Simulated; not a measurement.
# O4Cl2Cd2Bi2, r2SCAN: a self-consistent calculation at fixed positions

Program: an electronic-structure code (development build), plane waves with its own PAW datasets. The cell is strained, with displaced atoms. It was generated, and needn't be a real material.

## Input

Lengths are in Å, energies in eV and positions fractional. Keys for the starting density, mixing and convergence are left out.

```yaml
crystal:
  lattice:
    - [7.638479, 0.125697, -0.021767]
    - [0.068577, 4.129414, 0.022281]
    - [-1.23618, 0.011893, 5.835029]
  atoms:
    - { symbol: O, position: [0.876244, 0.239687, 0.522179] }
    - { symbol: O, position: [0.124312, 0.732159, 0.478791] }
    - { symbol: O, position: [0.399067, 0.25789, 0.541181] }
    - { symbol: O, position: [0.596909, 0.742602, 0.444692] }
    - { symbol: Cl, position: [0.817411, 0.767086, 0.042033] }
    - { symbol: Cl, position: [0.184326, 0.247417, 0.974871] }
    - { symbol: Cd, position: [0.897497, 0.767068, 0.653494] }
    - { symbol: Cd, position: [0.085468, 0.25875, 0.340993] }
    - { symbol: Bi, position: [0.577883, 0.273515, 0.29424] }
    - { symbol: Bi, position: [0.401262, 0.742837, 0.698548] }
kpoints:
  mp_grid: { grid: [3, 4, 3], shift: [0.5, 0.5, 0.0] }
magnetization:
  spin_polarized: false
scf:
  occupations: { method: fermi_dirac }
  lower_state_search: "off"
hamiltonian:
  pseudopotentials: { kind: paw }
  xc: r2scan
basis:
  ecutwfc: 500
```

## Result

- Free energy: -45802.2513 eV per cell, -4580.2251 eV per atom (its zero depends on the PAW datasets)
- Energy extrapolated to zero smearing: -45802.2513 eV per cell
- Valence electrons: 108
- k-points at the start of the run: 18
- Spin: not polarised

Electrons near each atom are the smooth valence density's integral over a sphere (radii in Å: O 0.95, Cl 1.28, Cd 1.40, Bi 1.40). The spheres may overlap, only waves up to 11 Å⁻¹ are summed, and the values aren't ionic charges.

| Atom | Electrons |
|---|---|
| O 1 | 5.67 |
| O 2 | 5.67 |
| O 3 | 5.70 |
| O 4 | 5.70 |
| Cl 5 | 6.24 |
| Cl 6 | 6.25 |
| Cd 7 | 18.78 |
| Cd 8 | 18.82 |
| Bi 9 | 12.68 |
| Bi 10 | 12.65 |

Long-wave Fourier components of the smooth valence density, as its integral over the cell times exp(-iG·r), in electrons:

| h k l | d, Å | Re | Im |
|---|---|---|---|
| 1 0 0 | 7.465 | 12.5 | 0.06 |
| 0 0 1 | 5.831 | -37.2 | -1.57 |
| 1 0 -1 | 5.151 | -3.54 | -0.36 |
| 1 0 1 | 4.188 | -6.74 | -0.45 |
| 0 1 0 | 4.128 | -1.24 | -0.02 |
| 2 0 0 | 3.732 | 17.1 | 2.47 |
| 1 1 0 | 3.666 | -11.2 | 1.54 |
| 1 -1 0 | 3.560 | 16.1 | 2.44 |
| 2 0 -1 | 3.495 | 23.5 | 2.58 |
| 0 1 1 | 3.387 | -33.6 | 2.06 |
| 0 1 -1 | 3.352 | 35.7 | -3.53 |
| 1 1 -1 | 3.243 | 4.67 | -2.03 |
| 1 -1 -1 | 3.199 | -4.02 | -1.46 |
| 1 1 1 | 2.981 | -9.93 | 0.71 |

This state isn't known to be the ground state.
